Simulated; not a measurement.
# SmSe, a composed functional: a self-consistent calculation at fixed positions

Program: an electronic-structure code (development build), plane waves with its own PAW datasets. The cell is a known structure type with other elements put in, at an estimated volume. It was generated, and needn't be a real material.

## Input

Lengths are in Å, energies in eV and positions fractional. Keys for the starting density, mixing and convergence are left out.

```yaml
crystal:
  lattice:
    - [0.0, 2.976545, 2.976545]
    - [2.976545, 0.0, 2.976545]
    - [2.976545, 2.976545, 0.0]
  atoms:
    - { symbol: Sm, position: [0.0, 0.0, 0.0], spin: 5.0 }
    - { symbol: Se, position: [0.5, 0.5, 0.5], spin: 0.0 }
kpoints:
  mp_grid: { grid: [5, 5, 5], shift: [0, 0, 0] }
magnetization:
  spin_polarized: true
scf:
  occupations: { method: fermi_dirac, width: 0.0122 }
hamiltonian:
  pseudopotentials: { kind: paw }
  xc:
    exchange: pbe
    correlation: pbe
    exx: { coeff: 0.357, omega: 0.198 }
basis:
  ecutwfc: 420
```

## Result

- Free energy: -13723.3717 eV per cell, -6861.6859 eV per atom (its zero depends on the PAW datasets)
- Energy extrapolated to zero smearing: -13723.3717 eV per cell
- Valence electrons: 32
- k-points at the start of the run: 10
- Spin: collinear
- Total spin moment of the cell: about 6.0 μB

Electrons near each atom are the smooth valence density's integral over a sphere (radii in Å: Sm 1.40, Se 1.40). The spheres may overlap, only waves up to 11 Å⁻¹ are summed, and the values aren't ionic charges. The spin moments are the program's own, from other spheres that don't overlap.

| Atom | Electrons | Spin moment, μB |
|---|---|---|
| Sm 1 | 13.86 | 5.87 |
| Se 2 | 15.30 | -0.06 |

Long-wave Fourier components of the smooth valence density, as its integral over the cell times exp(-iG·r), in electrons:

| h k l | d, Å | Re | Im |
|---|---|---|---|
| 0 0 1 | 3.437 | -1.96 | 0.00 |
| 0 1 0 | 3.437 | -1.95 | 0.00 |
| 1 0 0 | 3.437 | -1.95 | 0.00 |
| 1 1 1 | 3.437 | -1.95 | 0.00 |
| 0 1 1 | 2.977 | 19.8 | 0.00 |
| 1 0 1 | 2.977 | 19.8 | 0.00 |
| 1 1 0 | 2.977 | 19.8 | 0.00 |
| 0 1 -1 | 2.105 | 13.9 | 0.00 |
| 1 0 -1 | 2.105 | 13.9 | 0.00 |
| 1 1 2 | 2.105 | 13.9 | 0.00 |
| 1 2 1 | 2.105 | 13.9 | 0.00 |
| 1 -1 0 | 2.105 | 13.9 | 0.00 |
| 2 1 1 | 2.105 | 13.9 | 0.00 |
| 0 1 2 | 1.795 | -2.56 | 0.00 |

A later search on this cell and these settings reached a state 41 meV per atom lower, so the state above isn't the ground state. An open f shell has many self-consistent states, and a run often ends in a higher one.
